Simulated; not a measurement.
# F2S2Pr2, PBE: a self-consistent calculation at fixed positions

Program: an electronic-structure code (development build), plane waves with its own PAW datasets. The cell matches entry 1532164 of the Crystallography Open Database, at 0.964 times its volume per atom.

## Input

Lengths are in Å, energies in eV and positions fractional. Keys for the starting density, mixing and convergence are left out.

```yaml
crystal:
  lattice:
    - [3.91445523, 0.0, 0.0]
    - [0.0, 3.91445523, 0.0]
    - [0.0, 0.0, 6.84296205]
  atoms:
    - { symbol: F, position: [0.75, 0.25, 0.0] }
    - { symbol: F, position: [0.25, 0.75, 0.0] }
    - { symbol: S, position: [0.25, 0.25, 0.6496] }
    - { symbol: S, position: [0.75, 0.75, 0.3504] }
    - { symbol: Pr, position: [0.25, 0.25, 0.23031], spin: 2, spin_axis: [-0.50002, 0.86602, 0.0] }
    - { symbol: Pr, position: [0.75, 0.75, 0.76969], spin: 2, spin_axis: [-0.49998, -0.86604, 0.0] }
kpoints:
  mp_grid: { grid: [5, 5, 3], shift: [0.5, 0.5, 0.0] }
magnetization:
  noncollinear: true
  spin_orbit: false
scf:
  occupations: { method: fermi_dirac }
hamiltonian:
  pseudopotentials: { kind: paw }
  xc: pbe
basis:
  ecutwfc: 420
```

## Result

- Free energy: -17302.2278 eV per cell, -2883.7046 eV per atom (its zero depends on the PAW datasets)
- Energy extrapolated to zero smearing: -17302.0520 eV per cell
- Valence electrons: 52
- k-points at the start of the run: 12
- Spin: spinor wavefunctions
- Total spin moment of the cell: about (-4.0, 0.0, 0.0) μB

Electrons near each atom are the smooth valence density's integral over a sphere (radii in Å: F 0.96, S 1.32, Pr 1.40). The spheres may overlap, only waves up to 11 Å⁻¹ are summed, and the values aren't ionic charges. The spin moments are the program's own, under a smooth weight round each atom that overlaps its neighbours', so an atom can show some of a neighbour's spin and they needn't add up to the total.

| Atom | Electrons | Spin moment (x, y, z), μB |
|---|---|---|
| F 1 | 6.73 | -0.03, 0.00, 0.00 |
| F 2 | 6.73 | -0.03, 0.00, 0.00 |
| S 3 | 5.44 | 0.04, 0.00, 0.00 |
| S 4 | 5.44 | 0.04, 0.00, 0.00 |
| Pr 5 | 10.38 | -1.86, 0.00, 0.00 |
| Pr 6 | 10.38 | -1.86, 0.00, 0.00 |

Long-wave Fourier components of the smooth valence density, as its integral over the cell times exp(-iG·r), in electrons:

| h k l | d, Å | Re | Im |
|---|---|---|---|
| 0 0 1 | 6.843 | 9.82 | 0.00 |
| 0 0 2 | 3.421 | -3.29 | 0.00 |
| 0 1 1 | 3.398 | -7.77 | 0.00 |
| 0 1 -1 | 3.398 | 7.77 | 0.00 |
| 1 0 1 | 3.398 | -7.77 | 0.00 |
| 1 0 -1 | 3.398 | 7.77 | 0.00 |
| 1 1 0 | 2.768 | -4.13 | 0.00 |
| 1 -1 0 | 2.768 | 4.13 | 0.00 |
| 0 1 2 | 2.576 | -5.88 | 0.00 |
| 0 1 -2 | 2.576 | 5.88 | 0.00 |
| 1 0 2 | 2.576 | -5.88 | 0.00 |
| 1 0 -2 | 2.576 | 5.88 | 0.00 |
| 1 1 1 | 2.566 | 11.2 | 0.00 |
| 1 1 -1 | 2.566 | 11.2 | 0.00 |

This state isn't known to be the ground state. An open f shell has many self-consistent states, and a run often ends in a higher one.
